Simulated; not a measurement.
# GeS4SrLi2, PBE: a self-consistent calculation at fixed positions

Program: an electronic-structure code (development build), plane waves with its own PAW datasets. The cell is strained, with displaced atoms. It was generated, and needn't be a real material.

## Input

Lengths are in Å, energies in eV and positions fractional. Keys for the starting density, mixing and convergence are left out.

```yaml
crystal:
  lattice:
    - [-3.257418, 3.33658, 4.000015]
    - [3.251646, -3.182322, 3.864947]
    - [3.198331, 3.123235, -3.869818]
  atoms:
    - { symbol: Ge, position: [0.490463, 0.492688, 0.001812] }
    - { symbol: S, position: [0.148216, 0.543303, 0.989354] }
    - { symbol: S, position: [0.452477, 0.446793, 0.599335] }
    - { symbol: S, position: [0.536028, 0.136015, 0.992495] }
    - { symbol: S, position: [0.873789, 0.851496, 0.382919] }
    - { symbol: Sr, position: [0.988726, 0.006535, 0.999599] }
    - { symbol: Li, position: [0.733374, 0.226501, 0.502977] }
    - { symbol: Li, position: [0.256625, 0.726013, 0.482671] }
kpoints:
  mp_grid: { grid: [4, 4, 4], shift: [0.5, 0.5, 0.0] }
magnetization:
  spin_polarized: false
scf:
  occupations: { method: gaussian, width: 0.1941 }
  lower_state_search: "off"
hamiltonian:
  pseudopotentials: { kind: paw }
  xc: pbe
basis:
  ecutwfc: 420
```

## Result

- Free energy: -11866.6086 eV per cell, -1483.3261 eV per atom (its zero depends on the PAW datasets)
- Energy extrapolated to zero smearing: -11866.6086 eV per cell
- Valence electrons: 54
- k-points at the start of the run: 32
- Spin: not polarised

Electrons near each atom are the smooth valence density's integral over a sphere (radii in Å: Ge 1.40, S 1.32, Sr 1.40, Li 1.40). The spheres may overlap, only waves up to 11 Å⁻¹ are summed, and the values aren't ionic charges.

| Atom | Electrons |
|---|---|
| Ge 1 | 13.53 |
| S 2 | 5.47 |
| S 3 | 5.47 |
| S 4 | 5.44 |
| S 5 | 5.39 |
| Sr 6 | 7.99 |
| Li 7 | 2.83 |
| Li 8 | 2.92 |

Long-wave Fourier components of the smooth valence density, as its integral over the cell times exp(-iG·r), in electrons:

| h k l | d, Å | Re | Im |
|---|---|---|---|
| 1 0 0 | 5.089 | -7.94 | -0.96 |
| 1 0 -1 | 4.988 | -7.80 | 0.44 |
| 0 1 0 | 4.984 | -7.70 | -0.88 |
| 0 1 -1 | 4.894 | -8.25 | -0.23 |
| 1 -1 0 | 4.605 | 15.4 | 0.78 |
| 0 0 1 | 4.521 | 15.5 | -0.22 |
| 1 1 -1 | 3.930 | 6.58 | 1.11 |
| 1 -1 1 | 3.228 | 9.03 | 0.30 |
| 1 -1 -1 | 3.225 | 9.45 | 1.13 |
| 2 0 -1 | 3.033 | 16.5 | -6.63 |
| 1 1 0 | 3.007 | 17.4 | 11.0 |
| 0 2 -1 | 2.947 | 17.4 | -7.39 |
| 1 1 -2 | 2.927 | 17.6 | 9.62 |
| 2 -1 0 | 2.760 | -2.69 | 4.16 |

This state isn't known to be the ground state.
